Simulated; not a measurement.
# Pd2F4, PBE +U: a self-consistent calculation at fixed positions

Program: an electronic-structure code (development build), plane waves with its own PAW datasets. The cell is a known structure type with other elements put in, at an estimated volume. It was generated, and needn't be a real material.

## Input

Lengths are in Å, energies in eV and positions fractional. Keys for the starting density, mixing and convergence are left out.

```yaml
crystal:
  lattice:
    - [3.048692, 0.0, 0.0]
    - [0.0, 2.672606, 0.0]
    - [0.0, 0.0, 8.801997]
  atoms:
    - { symbol: Pd, position: [0.0, 0.5, 0.0], spin: 1, spin_axis: [0.18904, 0.08415, -0.97836] }
    - { symbol: Pd, position: [0.5, 0.0, 0.5], spin: 1, spin_axis: [-0.81894, -0.54093, -0.19167] }
    - { symbol: F, position: [0.173, 0.0, 0.132] }
    - { symbol: F, position: [0.327, 0.5, 0.632] }
    - { symbol: F, position: [0.673, 0.5, 0.368] }
    - { symbol: F, position: [0.827, 0.0, 0.868] }
kpoints:
  mp_grid: { grid: [6, 7, 2], shift: [0.0, 0.0, 0.0] }
magnetization:
  noncollinear: true
  spin_orbit: false
scf:
  occupations: { method: fermi_dirac }
hamiltonian:
  pseudopotentials: { kind: paw }
  xc: pbe
  hubbard:
    projectors: all-electron-ortho-atomic
    sites: [{ species: Pd, l: d, u_eff: 2.55 }]
basis:
  ecutwfc: 420
```

## Result

- Free energy: -17170.2593 eV per cell, -2861.7099 eV per atom (its zero depends on the PAW datasets)
- Energy extrapolated to zero smearing: -17170.2593 eV per cell
- Valence electrons: 64
- k-points at the start of the run: 44
- Spin: spinor wavefunctions, with every site's spin moment under 0.01 μB

Electrons near each atom are the smooth valence density's integral over a sphere (radii in Å: Pd 1.40, F 0.96). The spheres may overlap, only waves up to 11 Å⁻¹ are summed, and the values aren't ionic charges.

| Atom | Electrons |
|---|---|
| Pd 1 | 18.50 |
| Pd 2 | 18.50 |
| F 3 | 6.84 |
| F 4 | 6.84 |
| F 5 | 6.84 |
| F 6 | 6.84 |

Eigenvalues of the Hubbard occupation matrices (spin and orbital together):

- Pd 1 4d: 0.37 0.37 0.96 0.96 0.99 0.99 0.99 0.99 0.99 0.99
- Pd 2 4d: 0.37 0.37 0.96 0.96 0.99 0.99 0.99 0.99 0.99 0.99

Long-wave Fourier components of the smooth valence density, as the integral over the cell of the density times exp(-iG·r), in electrons:

| h k l | d, Å | Re | Im |
|---|---|---|---|
| 0 0 2 | 4.401 | 26.5 | 0.00 |
| 1 0 1 | 2.881 | 28.7 | 0.00 |
| 1 0 -1 | 2.881 | 28.7 | 0.00 |
| 0 1 1 | 2.557 | -7.03 | 0.00 |
| 0 1 -1 | 2.557 | -7.03 | 0.00 |
| 1 0 2 | 2.506 | -16.8 | 0.00 |
| 1 0 -2 | 2.506 | 16.8 | 0.00 |
| 0 0 4 | 2.200 | 0.07 | 0.00 |
| 1 0 3 | 2.114 | 9.83 | 0.00 |
| 1 0 -3 | 2.114 | 9.83 | 0.00 |
| 1 1 0 | 2.010 | -7.57 | 0.00 |
| 1 -1 0 | 2.010 | -7.57 | 0.00 |
| 0 1 3 | 1.976 | -27.4 | 0.00 |
| 0 1 -3 | 1.976 | -27.4 | 0.00 |

This state isn't known to be the ground state.
